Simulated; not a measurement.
# Ni8Ce2Ag2, PBE +U: a self-consistent calculation at fixed positions

Program: an electronic-structure code (development build), plane waves with its own PAW datasets. The cell is a known structure type with other elements put in, at an estimated volume. It was generated, and needn't be a real material.

## Input

Lengths are in Å, energies in eV and positions fractional. Keys for the starting density, mixing and convergence are left out.

```yaml
crystal:
  lattice:
    - [0.0, 3.4494354, 3.4494354]
    - [3.4494354, 0.0, 3.4494354]
    - [6.8988708, 6.8988708, 0.0]
  atoms:
    - { symbol: Ni, position: [0.62567, 0.62567, 0.312835], spin: 2.0 }
    - { symbol: Ni, position: [0.62567, 0.62567, 0.812835], spin: 2.0 }
    - { symbol: Ni, position: [0.12299, 0.62567, 0.312835], spin: 2.0 }
    - { symbol: Ni, position: [0.12299, 0.62567, 0.812835], spin: 2.0 }
    - { symbol: Ni, position: [0.62567, 0.62567, 0.061495], spin: 2.0 }
    - { symbol: Ni, position: [0.62567, 0.62567, 0.561495], spin: 2.0 }
    - { symbol: Ni, position: [0.62567, 0.12299, 0.312835], spin: 2.0 }
    - { symbol: Ni, position: [0.62567, 0.12299, 0.812835], spin: 2.0 }
    - { symbol: Ce, position: [0.25, 0.25, 0.125], spin: 1.0 }
    - { symbol: Ce, position: [0.25, 0.25, 0.625], spin: 1.0 }
    - { symbol: Ag, position: [0.0, 0.0, 0.0], spin: 0.0 }
    - { symbol: Ag, position: [0.0, 0.0, 0.5], spin: 0.0 }
kpoints:
  mp_grid: { grid: [5, 5, 3], shift: [0.5, 0.5, 0.5] }
magnetization:
  spin_polarized: true
scf:
  occupations: { method: methfessel_paxton, width: 0.0111 }
hamiltonian:
  pseudopotentials: { kind: paw }
  xc: pbe
  hubbard:
    projectors: atomic
    sites:
      - { species: Ce, l: f, u_eff: 6.47 }
      - { species: Ni, l: d, u_eff: 4.77 }
basis:
  ecutwfc: 420
```

## Result

- Free energy: -75034.8609 eV per cell, -6252.9051 eV per atom (its zero depends on the PAW datasets)
- Energy extrapolated to zero smearing: -75034.8609 eV per cell
- Valence electrons: 206
- k-points at the start of the run: 38 (the crystal's symmetry wasn't imposed)
- Spin: collinear

Electrons near each atom are the smooth valence density's integral over a sphere (radii in Å: Ni 1.38, Ce 1.40, Ag 1.40). The spheres may overlap, only waves up to 11 Å⁻¹ are summed, and the values aren't ionic charges. The spin moments are the program's own, from other spheres that don't overlap.

| Atom | Electrons | Spin moment, μB |
|---|---|---|
| Ni 1 | 18.04 | 0.27 |
| Ni 2 | 18.04 | 0.28 |
| Ni 3 | 18.03 | 0.32 |
| Ni 4 | 18.03 | 0.33 |
| Ni 5 | 18.03 | 0.32 |
| Ni 6 | 18.04 | 0.33 |
| Ni 7 | 18.03 | 0.32 |
| Ni 8 | 18.03 | 0.33 |
| Ce 9 | 9.49 | -1.00 |
| Ce 10 | 9.49 | -1.00 |
| Ag 11 | 18.17 | 0.00 |
| Ag 12 | 18.17 | 0.00 |

Long-wave Fourier components of the smooth valence density, as its integral over the cell times exp(-iG·r), in electrons:

| h k l | d, Å | Re | Im |
|---|---|---|---|
| 0 0 2 | 3.983 | -13.0 | 30.2 |
| 0 1 0 | 3.983 | -13.0 | 30.2 |
| 1 0 0 | 3.983 | -13.0 | 30.2 |
| 1 1 2 | 3.983 | -12.9 | -30.2 |
| 0 1 2 | 3.449 | 15.3 | -0.01 |
| 1 0 2 | 3.449 | 15.3 | -0.01 |
| 1 1 0 | 3.449 | 15.3 | 0.00 |
| 0 1 -2 | 2.439 | 27.0 | 0.00 |
| 1 0 -2 | 2.439 | 27.0 | 0.00 |
| 1 1 4 | 2.439 | 27.0 | 0.00 |
| 1 2 2 | 2.439 | 27.0 | 0.00 |
| 1 -1 0 | 2.439 | 27.0 | 0.00 |
| 2 1 2 | 2.439 | 27.0 | 0.00 |
| 0 2 1 | 2.104 | 0.01 | -0.02 |

This state isn't known to be the ground state. An open f shell has many self-consistent states, and a run often ends in a higher one.
